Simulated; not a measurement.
# AuIn, r2SCAN: a self-consistent calculation at fixed positions

Program: an electronic-structure code (development build), plane waves with its own PAW datasets. The cell is a crystal's, with a point defect. It was generated, and needn't be a real material.

## Input

Lengths are in Å, energies in eV and positions fractional. Keys for the starting density, mixing and convergence are left out.

```yaml
crystal:
  lattice:
    - [0.089903, 3.203475, 3.154689]
    - [3.213505, 0.086635, 3.157957]
    - [3.207947, 3.201184, 0.092194]
  atoms:
    - { symbol: Au, position: [0.997943, 0.977678, 0.053914] }
    - { symbol: In, position: [0.703142, 0.82312, 0.702762] }
kpoints:
  mp_grid: { grid: [5, 5, 5], shift: [0.0, 0.5, 0.5] }
magnetization:
  spin_polarized: false
scf:
  occupations: { method: fermi_dirac }
  lower_state_search: "off"
hamiltonian:
  pseudopotentials: { kind: paw }
  xc: r2scan
basis:
  ecutwfc: 500
```

## Result

- Free energy: -18774.5209 eV per cell, -9387.2605 eV per atom (its zero depends on the PAW datasets)
- Energy extrapolated to zero smearing: -18774.5065 eV per cell
- Valence electrons: 32
- k-points at the start of the run: 63
- Spin: not polarised

Electrons near each atom are the smooth valence density's integral over a sphere (radii in Å: Au 1.40, In 1.40). The spheres may overlap, only waves up to 11 Å⁻¹ are summed, and the values aren't ionic charges.

| Atom | Electrons |
|---|---|
| Au 1 | 18.00 |
| In 2 | 11.60 |

Long-wave Fourier components of the smooth valence density, as its integral over the cell times exp(-iG·r), in electrons:

| h k l | d, Å | Re | Im |
|---|---|---|---|
| 1 1 1 | 3.735 | 14.7 | -11.3 |
| 0 1 0 | 3.601 | 17.2 | 9.65 |
| 1 0 0 | 3.596 | 11.0 | 8.39 |
| 0 0 1 | 3.591 | 10.2 | 3.69 |
| 0 1 1 | 3.164 | 4.25 | -1.17 |
| 1 0 1 | 3.157 | 5.06 | -8.33 |
| 1 1 0 | 3.108 | 4.29 | 3.12 |
| 1 1 2 | 2.264 | 12.5 | -1.95 |
| 1 2 1 | 2.251 | 13.8 | -2.21 |
| 2 1 1 | 2.246 | 13.4 | 0.85 |
| 1 -1 0 | 2.206 | 12.2 | 2.71 |
| 1 0 -1 | 2.185 | 12.9 | 2.80 |
| 0 1 -1 | 2.185 | 11.1 | 0.05 |
| 1 2 2 | 1.939 | 6.32 | 2.04 |

This state isn't known to be the ground state.
